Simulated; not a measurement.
# Co2O4, r2SCAN +U: a self-consistent calculation at fixed positions

Program: an electronic-structure code (development build), plane waves with its own PAW datasets. The cell is a known structure type with other elements put in, at an estimated volume. It was generated, and needn't be a real material.

## Input

Lengths are in Å, energies in eV and positions fractional. Keys for the starting density, mixing and convergence are left out.

```yaml
crystal:
  lattice:
    - [4.39201353, 0.0, 0.0]
    - [0.0, 4.39201353, 0.0]
    - [0.0, 0.0, 2.88709746]
  atoms:
    - { symbol: Co, position: [0.0, 0.0, 0.0], spin: 5.0 }
    - { symbol: Co, position: [0.5, 0.5, 0.5], spin: 5.0 }
    - { symbol: O, position: [0.304, 0.304, 0.0] }
    - { symbol: O, position: [0.696, 0.696, 0.0] }
    - { symbol: O, position: [0.804, 0.196, 0.5] }
    - { symbol: O, position: [0.196, 0.804, 0.5] }
kpoints:
  mp_grid: { grid: [4, 4, 6], shift: [0.0, 0.0, 0.5] }
magnetization:
  spin_polarized: true
scf:
  occupations: { method: fermi_dirac, width: 0.0211 }
hamiltonian:
  pseudopotentials: { kind: paw }
  xc: r2scan
  hubbard:
    projectors: all-electron-ortho-atomic
    sites: [{ species: Co, l: d, u_eff: 1.57 }]
basis:
  ecutwfc: 500
```

## Result

- Free energy: -12531.2761 eV per cell, -2088.5460 eV per atom (its zero depends on the PAW datasets)
- Energy extrapolated to zero smearing: -12531.2745 eV per cell
- Valence electrons: 58
- k-points at the start of the run: 18
- Spin: collinear
- Total spin moment of the cell: about 2.0 μB

Electrons near each atom are the smooth valence density's integral over a sphere (radii in Å: Co 1.39, O 0.95). The spheres may overlap, only waves up to 11 Å⁻¹ are summed, and the values aren't ionic charges. The spin moments are the program's own, from other spheres that don't overlap.

| Atom | Electrons | Spin moment, μB |
|---|---|---|
| Co 1 | 17.88 | 0.41 |
| Co 2 | 17.88 | 0.41 |
| O 3 | 5.65 | 0.27 |
| O 4 | 5.65 | 0.27 |
| O 5 | 5.65 | 0.27 |
| O 6 | 5.65 | 0.27 |

Long-wave Fourier components of the smooth valence density, as the integral over the cell of the density times exp(-iG·r), in electrons:

| h k l | d, Å | Re | Im |
|---|---|---|---|
| 1 1 0 | 3.106 | 27.0 | 0.00 |
| 1 -1 0 | 3.106 | 27.0 | 0.00 |
| 0 1 1 | 2.413 | 16.9 | 0.00 |
| 0 1 -1 | 2.413 | 16.9 | 0.00 |
| 1 0 1 | 2.413 | 16.9 | 0.00 |
| 1 0 -1 | 2.413 | 16.9 | 0.00 |
| 0 2 0 | 2.196 | 10.1 | 0.00 |
| 2 0 0 | 2.196 | 10.1 | 0.00 |
| 1 1 1 | 2.115 | -11.4 | 0.00 |
| 1 1 -1 | 2.115 | -11.4 | 0.00 |
| 1 -1 1 | 2.115 | 11.4 | 0.00 |
| 1 -1 -1 | 2.115 | 11.4 | 0.00 |
| 1 2 0 | 1.964 | 6.95 | 0.00 |
| 1 -2 0 | 1.964 | -6.95 | 0.00 |

This state isn't known to be the ground state.
